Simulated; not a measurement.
# Li4H4Rh, r2SCAN: a self-consistent calculation at fixed positions

Program: an electronic-structure code (development build), plane waves with its own PAW datasets. The cell is strained, with displaced atoms. It was generated, and needn't be a real material.

## Input

Lengths are in Å, energies in eV and positions fractional. Keys for the starting density, mixing and convergence are left out.

```yaml
crystal:
  lattice:
    - [0.029773, 0.018311, 3.985746]
    - [3.155567, -3.06015, 2.001705]
    - [3.080227, 3.014583, -1.955825]
  atoms:
    - { symbol: Li, position: [0.194374, 0.188268, 0.604412] }
    - { symbol: Li, position: [0.419036, 0.414216, 0.18183] }
    - { symbol: Li, position: [0.805046, 0.806303, 0.362137] }
    - { symbol: Li, position: [0.603819, 0.588669, 0.78463] }
    - { symbol: H, position: [0.278335, 0.793339, 0.38197] }
    - { symbol: H, position: [0.037995, 0.686533, 0.776064] }
    - { symbol: H, position: [0.760191, 0.220486, 0.651526] }
    - { symbol: H, position: [0.946088, 0.334402, 0.231946] }
    - { symbol: Rh, position: [0.019819, 0.977439, 0.028407] }
kpoints:
  mp_grid: { grid: [5, 4, 4], shift: [0.5, 0.0, 0.0] }
magnetization:
  spin_polarized: false
scf:
  occupations: { method: methfessel_paxton, width: 0.1815 }
  lower_state_search: "off"
hamiltonian:
  pseudopotentials: { kind: paw }
  xc: r2scan
basis:
  ecutwfc: 500
```

## Result

- Free energy: -7303.0311 eV per cell, -811.4479 eV per atom (its zero depends on the PAW datasets)
- Energy extrapolated to zero smearing: -7303.0311 eV per cell
- Valence electrons: 33
- k-points at the start of the run: 42
- Spin: not polarised

Electrons near each atom are the smooth valence density's integral over a sphere (radii in Å: Li 1.40, H 0.66, Rh 1.40). The spheres may overlap, only waves up to 11 Å⁻¹ are summed, and the values aren't ionic charges.

| Atom | Electrons |
|---|---|
| Li 1 | 3.05 |
| Li 2 | 3.00 |
| Li 3 | 3.07 |
| Li 4 | 2.99 |
| H 5 | 0.72 |
| H 6 | 0.71 |
| H 7 | 0.67 |
| H 8 | 0.69 |
| Rh 9 | 16.48 |

Long-wave Fourier components of the smooth valence density, as its integral over the cell times exp(-iG·r), in electrons:

| h k l | d, Å | Re | Im |
|---|---|---|---|
| 0 1 0 | 4.390 | 11.0 | 2.04 |
| 0 0 1 | 4.325 | 10.7 | -2.53 |
| 1 1 0 | 3.381 | 11.6 | -0.24 |
| 1 0 0 | 3.349 | 10.9 | -1.10 |
| 1 0 -1 | 3.335 | 9.99 | 0.78 |
| 1 1 -1 | 3.321 | 9.62 | 2.83 |
| 0 1 1 | 3.117 | 9.13 | -0.47 |
| 0 1 -1 | 3.046 | 7.70 | 3.60 |
| 1 2 0 | 2.296 | 4.97 | 1.10 |
| 1 1 1 | 2.287 | 12.3 | -0.51 |
| 1 -1 -1 | 2.277 | 6.37 | -0.66 |
| 1 -1 0 | 2.267 | 12.1 | -2.35 |
| 1 2 -1 | 2.263 | 11.7 | 1.96 |
| 1 0 1 | 2.263 | 5.91 | -2.15 |

This state isn't known to be the ground state.
